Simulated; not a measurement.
# OsO6NiBa2, PBE +U: a self-consistent calculation at fixed positions

Program: an electronic-structure code (development build), plane waves with its own PAW datasets. The cell is a known structure type with other elements put in, then strained and with its atoms displaced. It was generated, and needn't be a real material.

## Input

Lengths are in Å, energies in eV and positions fractional. Keys for the starting density, mixing and convergence are left out.

```yaml
crystal:
  lattice:
    - [-0.16846, 4.088683, 3.979842]
    - [3.855141, 0.004521, 3.806861]
    - [3.989666, 4.050228, -0.130005]
  atoms:
    - { symbol: Os, position: [0.990987, 0.012878, 0.012837] }
    - { symbol: O, position: [0.718834, 0.246287, 0.301278] }
    - { symbol: O, position: [0.269421, 0.760608, 0.259053] }
    - { symbol: O, position: [0.267308, 0.70905, 0.733431] }
    - { symbol: O, position: [0.728519, 0.242446, 0.751216] }
    - { symbol: O, position: [0.243803, 0.275196, 0.716872] }
    - { symbol: O, position: [0.739417, 0.741379, 0.258298] }
    - { symbol: Ni, position: [0.501716, 0.489789, 0.500515] }
    - { symbol: Ba, position: [0.259912, 0.265113, 0.253876] }
    - { symbol: Ba, position: [0.738446, 0.749922, 0.740924] }
kpoints:
  mp_grid: { grid: [4, 4, 4], shift: [0.5, 0.5, 0.5] }
magnetization:
  spin_polarized: true
scf:
  occupations: { method: fermi_dirac }
hamiltonian:
  pseudopotentials: { kind: paw }
  xc: pbe
  hubbard:
    projectors: all-electron-ortho-atomic
    sites: [{ species: Ni, l: d, u_eff: 5.22 }]
total_charge: 1
basis:
  ecutwfc: 420
```

## Result

- Free energy: -32537.1393 eV per cell, -3253.7139 eV per atom (its zero depends on the PAW datasets)
- Energy extrapolated to zero smearing: -32537.0638 eV per cell
- Valence electrons: 89
- k-points at the start of the run: 32
- Spin: collinear
- Total spin moment of the cell: about 2.9 μB

Electrons near each atom are the smooth valence density's integral over a sphere (radii in Å: Os 1.40, O 0.95, Ni 1.38, Ba 1.40). The spheres may overlap, only waves up to 11 Å⁻¹ are summed, and the values aren't ionic charges. The spin moments are the program's own, from other spheres that don't overlap.

| Atom | Electrons | Spin moment, μB |
|---|---|---|
| Os 1 | 14.46 | 0.79 |
| O 2 | 5.64 | 0.05 |
| O 3 | 5.57 | 0.07 |
| O 4 | 5.56 | -0.06 |
| O 5 | 5.58 | 0.07 |
| O 6 | 5.60 | 0.06 |
| O 7 | 5.58 | 0.09 |
| Ni 8 | 18.92 | 1.36 |
| Ba 9 | 7.41 | 0.00 |
| Ba 10 | 7.40 | 0.00 |

Eigenvalues of the Hubbard occupation matrices (spin up; spin down):

- Ni 8 3d: 0.84 0.95 0.99 0.99 0.99; 0.19 0.26 0.97 0.97 0.98

Long-wave Fourier components of the smooth valence density, as its integral over the cell times exp(-iG·r), in electrons:

| h k l | d, Å | Re | Im |
|---|---|---|---|
| 1 0 0 | 4.777 | -7.48 | 0.76 |
| 0 0 1 | 4.717 | -7.93 | -0.76 |
| 1 1 1 | 4.513 | -5.76 | -2.06 |
| 0 1 0 | 4.505 | -5.90 | -2.00 |
| 1 0 1 | 4.067 | 25.7 | 0.21 |
| 0 1 1 | 3.998 | 26.0 | -1.02 |
| 1 1 0 | 3.950 | 25.4 | 2.79 |
| 1 0 -1 | 2.923 | 20.2 | 0.32 |
| 1 -1 0 | 2.862 | 19.2 | 2.06 |
| 2 1 1 | 2.848 | 19.3 | 0.10 |
| 1 1 2 | 2.840 | 19.3 | 1.17 |
| 0 1 -1 | 2.819 | 18.7 | 3.47 |
| 1 2 1 | 2.709 | 17.8 | -2.69 |
| 2 0 1 | 2.472 | -2.09 | 0.69 |

This state isn't known to be the ground state.
